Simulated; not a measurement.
# CuKBr2O2, PBEsol +U with spin-orbit coupling: a self-consistent calculation at fixed positions

Program: an electronic-structure code (development build), plane waves with its own PAW datasets. The cell is a known structure type with other elements put in, at an estimated volume. It was generated, and needn't be a real material.

## Input

Lengths are in Å, energies in eV and positions fractional. Keys for the starting density, mixing and convergence are left out.

```yaml
crystal:
  lattice:
    - [0.0, 4.56602686, 0.0]
    - [4.56602686, 0.0, 0.0]
    - [2.28301293, 2.28301293, -5.74631385]
  atoms:
    - { symbol: Cu, position: [0.0, 0.0, 0.0], spin: 1, spin_axis: [0.34637, 0.34637, -0.87181] }
    - { symbol: K, position: [0.581, 0.581, 0.838] }
    - { symbol: Br, position: [0.266, 0.766, 0.468] }
    - { symbol: Br, position: [0.766, 0.266, 0.468] }
    - { symbol: O, position: [0.833, 0.833, 0.334] }
    - { symbol: O, position: [0.159, 0.159, 0.682] }
kpoints:
  mp_grid: { grid: [4, 4, 3], shift: [0.5, 0.5, 0.5] }
magnetization:
  noncollinear: true
  spin_orbit: true
scf:
  occupations: { method: fermi_dirac, width: 0.0424 }
hamiltonian:
  pseudopotentials: { kind: paw_fr }
  xc: pbesol
  hubbard:
    projectors: all-electron-ortho-atomic
    sites: [{ species: Cu, l: d, u_eff: 6.68 }]
basis:
  ecutwfc: 420
```

## Result

- Free energy: -14693.8043 eV per cell, -2448.9674 eV per atom (its zero depends on the PAW datasets)
- Energy extrapolated to zero smearing: -14693.7949 eV per cell
- Valence electrons: 54
- k-points at the start of the run: 26
- Spin: spinor wavefunctions
- Total spin moment of the cell: about (0.0, 0.0, 1.9) μB

Electrons near each atom are the smooth valence density's integral over a sphere (radii in Å: Cu 1.40, K 1.40, Br 1.40, O 0.95). The spheres may overlap, only waves up to 11 Å⁻¹ are summed, and the values aren't ionic charges. The spin moments are the program's own, under a smooth weight round each atom that overlaps its neighbours', so an atom can show some of a neighbour's spin and they needn't add up to the total.

| Atom | Electrons | Spin moment (x, y, z), μB |
|---|---|---|
| Cu 1 | 18.86 | 0.00, 0.00, 0.11 |
| K 2 | 7.84 | 0.00, 0.00, 0.00 |
| Br 3 | 5.89 | -0.01, 0.00, 0.29 |
| Br 4 | 5.89 | 0.00, -0.01, 0.29 |
| O 5 | 5.40 | 0.00, 0.00, 0.22 |
| O 6 | 5.40 | -0.01, -0.01, 0.79 |

Eigenvalues of the Hubbard occupation matrices (spin and orbital together):

- Cu 1 3d: 0.92 0.92 0.97 0.97 0.99 0.99 1.00 1.00 1.00 1.00

Long-wave Fourier components of the smooth valence density, as its integral over the cell times exp(-iG·r), in electrons:

| h k l | d, Å | Re | Im |
|---|---|---|---|
| 0 0 1 | 5.746 | 5.43 | 4.35 |
| 0 1 0 | 4.243 | 16.2 | 3.18 |
| 1 0 0 | 4.243 | 16.2 | 3.18 |
| 0 1 1 | 4.243 | 16.2 | -3.18 |
| 1 0 1 | 4.243 | 16.2 | -3.18 |
| 1 -1 0 | 3.229 | 23.1 | 0.00 |
| 1 1 1 | 3.229 | 23.1 | 0.00 |
| 0 1 -1 | 2.935 | 5.72 | 4.30 |
| 1 0 -1 | 2.935 | 5.72 | 4.30 |
| 0 1 2 | 2.935 | 5.72 | -4.30 |
| 1 0 2 | 2.935 | 5.72 | -4.30 |
| 0 0 2 | 2.873 | 11.8 | 6.78 |
| 1 1 0 | 2.815 | 17.6 | -5.24 |
| 1 -1 1 | 2.815 | 17.6 | 5.23 |

This state isn't known to be the ground state.
